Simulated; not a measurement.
# Sr4Sn2S8, a composed functional: a self-consistent calculation at fixed positions

Program: an electronic-structure code (development build), plane waves with its own PAW datasets. The cell is a slab in vacuum. It was generated, and needn't be a real material.

## Input

Lengths are in Å, energies in eV and positions fractional. Keys for the starting density, mixing and convergence are left out.

```yaml
crystal:
  lattice:
    - [6.339068, 0.0, 0.0]
    - [-2.143911, 6.001651, 0.0]
    - [0.0, 0.0, 25.17582258]
  atoms:
    - { symbol: Sr, position: [0.202014, 0.211167, 0.55292368] }
    - { symbol: Sr, position: [0.212031, 0.225397, 0.35481394] }
    - { symbol: Sr, position: [0.47885, 0.859087, 0.45609323] }
    - { symbol: Sr, position: [0.858881, 0.493972, 0.65671531] }
    - { symbol: Sn, position: [0.895184, 0.470206, 0.45992317] }
    - { symbol: Sn, position: [0.449212, 0.912252, 0.66237449] }
    - { symbol: S, position: [0.097627, 0.656421, 0.53661365] }
    - { symbol: S, position: [0.641994, 0.120231, 0.57965623] }
    - { symbol: S, position: [0.116214, 0.650472, 0.37779174] }
    - { symbol: S, position: [0.638926, 0.105102, 0.33762551] }
    - { symbol: S, position: [0.511317, 0.386098, 0.45797199] }
    - { symbol: S, position: [0.382834, 0.515125, 0.65939178] }
    - { symbol: S, position: [0.951229, 0.095116, 0.4571541] }
    - { symbol: S, position: [0.090409, 0.95887, 0.65401409] }
kpoints:
  mp_grid: { grid: [3, 3, 1], shift: [0.0, 0.5, 0.0] }
magnetization:
  spin_polarized: false
scf:
  occupations: { method: fermi_dirac, width: 0.0757 }
  lower_state_search: "off"
hamiltonian:
  pseudopotentials: { kind: paw }
  xc: { exchange: r2scan, correlation: pbesol }
efield:
  axis: 3
  dipole_correction: true
basis:
  ecutwfc: 500
```

## Result

- Free energy: -33630.1054 eV per cell, -2402.1504 eV per atom (its zero depends on the PAW datasets)
- Energy extrapolated to zero smearing: -33629.9951 eV per cell
- Valence electrons: 116
- k-points at the start of the run: 5
- Spin: not polarised

Electrons near each atom are the smooth valence density's integral over a sphere (radii in Å: Sr 1.40, Sn 1.40, S 1.32). The spheres may overlap, only waves up to 11 Å⁻¹ are summed, and the values aren't ionic charges.

| Atom | Electrons |
|---|---|
| Sr 1 | 8.00 |
| Sr 2 | 7.92 |
| Sr 3 | 7.98 |
| Sr 4 | 7.96 |
| Sn 5 | 12.28 |
| Sn 6 | 12.22 |
| S 7 | 5.36 |
| S 8 | 5.29 |
| S 9 | 5.27 |
| S 10 | 5.07 |
| S 11 | 5.44 |
| S 12 | 5.32 |
| S 13 | 5.40 |
| S 14 | 5.38 |

Long-wave Fourier components of the smooth valence density, as its integral over the cell times exp(-iG·r), in electrons:

| h k l | d, Å | Re | Im |
|---|---|---|---|
| 0 0 1 | 25.176 | -87.3 | 11.1 |
| 0 0 2 | 12.588 | 26.4 | -7.23 |
| 0 0 3 | 8.392 | 17.1 | -9.93 |
| 0 0 4 | 6.294 | -17.2 | 24.6 |
| 0 1 0 | 6.002 | 1.09 | -8.03 |
| 1 0 0 | 5.970 | 1.06 | -9.00 |
| 0 1 1 | 5.838 | -7.49 | 10.4 |
| 0 1 -1 | 5.838 | 11.6 | 4.65 |
| 1 0 1 | 5.809 | -2.27 | -0.98 |
| 1 0 -1 | 5.809 | -5.98 | 11.8 |
| 0 1 2 | 5.417 | -0.05 | -11.6 |
| 0 1 -2 | 5.417 | -16.0 | -0.12 |
| 1 0 2 | 5.394 | 6.69 | 9.55 |
| 1 0 -2 | 5.394 | 12.2 | -4.82 |

This state isn't known to be the ground state.
